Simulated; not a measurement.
# AlNa3F6SBeO4, r2SCAN: a self-consistent calculation at fixed positions

Program: an electronic-structure code (development build), plane waves with its own PAW datasets. The cell is a stack of two films. It was generated, and needn't be a real material.

## Input

Lengths are in Å, energies in eV and positions fractional. Keys for the starting density, mixing and convergence are left out.

```yaml
crystal:
  lattice:
    - [5.262259, -0.065901, -0.016881]
    - [2.475661, 4.450657, -0.040847]
    - [-0.031101, -0.070538, 9.484078]
  atoms:
    - { symbol: Al, position: [0.234667, 0.097438, 0.230046] }
    - { symbol: Na, position: [0.572428, 0.41528, 0.51269] }
    - { symbol: Na, position: [0.573301, 0.432953, 0.075339] }
    - { symbol: Na, position: [0.899371, 0.769361, 0.369633] }
    - { symbol: F, position: [0.096042, 0.39181, 0.091996] }
    - { symbol: F, position: [0.387809, 0.794877, 0.350258] }
    - { symbol: F, position: [0.388077, 0.250943, 0.357502] }
    - { symbol: F, position: [0.092891, 0.935685, 0.071706] }
    - { symbol: F, position: [0.939612, 0.263803, 0.350765] }
    - { symbol: F, position: [0.537023, 0.924128, 0.083685] }
    - { symbol: S, position: [0.279963, 0.729194, 0.817888] }
    - { symbol: Be, position: [0.926439, 0.408834, 0.892204] }
    - { symbol: O, position: [0.011673, 0.110135, 0.809126] }
    - { symbol: O, position: [0.613227, 0.711007, 0.842289] }
    - { symbol: O, position: [0.177161, 0.550408, 0.895972] }
    - { symbol: O, position: [0.33519, 0.579937, 0.699941] }
kpoints:
  mp_grid: { grid: [4, 4, 2], shift: [0.5, 0.5, 0.0] }
magnetization:
  spin_polarized: false
scf:
  occupations: { method: fermi_dirac }
  lower_state_search: "off"
hamiltonian:
  pseudopotentials: { kind: paw }
  xc: r2scan
basis:
  ecutwfc: 500
```

## Result

- Free energy: -13146.0315 eV per cell, -821.6270 eV per atom (its zero depends on the PAW datasets)
- Energy extrapolated to zero smearing: -13146.0315 eV per cell
- Valence electrons: 104
- k-points at the start of the run: 16
- Spin: not polarised

Electrons near each atom are the smooth valence density's integral over a sphere (radii in Å: Al 1.40, Na 1.40, F 0.96, S 1.32, Be 1.31, O 0.95). The spheres may overlap, only waves up to 11 Å⁻¹ are summed, and the values aren't ionic charges.

| Atom | Electrons |
|---|---|
| Al 1 | 4.00 |
| Na 2 | 8.46 |
| Na 3 | 8.22 |
| Na 4 | 8.13 |
| F 5 | 6.77 |
| F 6 | 6.80 |
| F 7 | 6.80 |
| F 8 | 6.74 |
| F 9 | 6.80 |
| F 10 | 6.74 |
| S 11 | 9.27 |
| Be 12 | 3.10 |
| O 13 | 5.71 |
| O 14 | 5.70 |
| O 15 | 6.00 |
| O 16 | 6.28 |

Long-wave Fourier components of the smooth valence density, as its integral over the cell times exp(-iG·r), in electrons:

| h k l | d, Å | Re | Im |
|---|---|---|---|
| 0 0 1 | 9.483 | 10.9 | -13.3 |
| 0 0 2 | 4.742 | 3.25 | 16.3 |
| 1 0 0 | 4.631 | -5.92 | -11.4 |
| 0 1 0 | 4.481 | -11.8 | 3.82 |
| 1 1 0 | 4.444 | 13.3 | -5.81 |
| 1 0 1 | 4.163 | 9.13 | -7.05 |
| 1 0 -1 | 4.159 | 1.95 | -5.42 |
| 0 1 -1 | 4.075 | 11.0 | 12.7 |
| 1 1 -1 | 4.045 | -2.96 | -16.9 |
| 0 1 1 | 4.028 | -5.21 | -3.20 |
| 1 1 1 | 4.003 | -5.67 | 6.64 |
| 1 0 2 | 3.315 | -6.19 | 14.8 |
| 1 0 -2 | 3.311 | -6.80 | -1.70 |
| 0 1 -2 | 3.281 | 0.71 | -7.56 |

This state isn't known to be the ground state.
